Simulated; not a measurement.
# BaPtGe3, PBE: a self-consistent calculation at fixed positions

Program: an electronic-structure code (development build), plane waves with its own PAW datasets. The cell is disordered. It was generated, and needn't be a real material.

## Input

Lengths are in Å, energies in eV and positions fractional. Keys for the starting density, mixing and convergence are left out.

```yaml
crystal:
  lattice:
    - [4.220623, -0.061757, -0.120069]
    - [-0.470307, 4.805485, 0.40066]
    - [0.399799, -0.545197, 5.437015]
  atoms:
    - { symbol: Ba, position: [0.021564, 0.533862, 0.067021] }
    - { symbol: Pt, position: [0.562288, 0.060487, 0.342885] }
    - { symbol: Ge, position: [0.48552, 0.155185, 0.814522] }
    - { symbol: Ge, position: [0.024762, 0.856629, 0.560934] }
    - { symbol: Ge, position: [0.482983, 0.557094, 0.509849] }
kpoints:
  mp_grid: { grid: [4, 4, 4], shift: [0.5, 0.0, 0.5] }
magnetization:
  spin_polarized: false
scf:
  occupations: { method: fermi_dirac }
  lower_state_search: "off"
hamiltonian:
  pseudopotentials: { kind: paw }
  xc: pbe
basis:
  ecutwfc: 420
```

## Result

- Free energy: -31358.5191 eV per cell, -6271.7038 eV per atom (its zero depends on the PAW datasets)
- Energy extrapolated to zero smearing: -31358.4822 eV per cell
- Valence electrons: 70
- k-points at the start of the run: 32
- Spin: not polarised

Electrons near each atom are the smooth valence density's integral over a sphere (radii in Å: Ba 1.40, Pt 1.40, Ge 1.40). The spheres may overlap, only waves up to 11 Å⁻¹ are summed, and the values aren't ionic charges.

| Atom | Electrons |
|---|---|
| Ba 1 | 7.51 |
| Pt 2 | 17.07 |
| Ge 3 | 12.89 |
| Ge 4 | 13.08 |
| Ge 5 | 13.12 |

Long-wave Fourier components of the smooth valence density, as its integral over the cell times exp(-iG·r), in electrons:

| h k l | d, Å | Re | Im |
|---|---|---|---|
| 0 0 1 | 5.472 | -20.9 | 0.94 |
| 0 1 0 | 4.813 | 10.4 | -0.51 |
| 1 0 0 | 4.191 | -18.5 | 0.51 |
| 0 1 -1 | 3.648 | -5.62 | -10.8 |
| 0 1 1 | 3.581 | -3.07 | -12.0 |
| 1 0 1 | 3.400 | 11.8 | 0.52 |
| 1 -1 0 | 3.354 | -6.77 | -13.5 |
| 1 0 -1 | 3.259 | 1.28 | -2.08 |
| 1 1 0 | 2.998 | -0.56 | 20.4 |
| 1 -1 1 | 2.923 | -1.23 | 8.07 |
| 1 -1 -1 | 2.800 | -21.6 | -7.94 |
| 0 0 2 | 2.736 | 7.27 | 6.27 |
| 1 1 1 | 2.651 | -18.1 | 1.00 |
| 1 1 -1 | 2.607 | -12.6 | -7.83 |

This state isn't known to be the ground state.
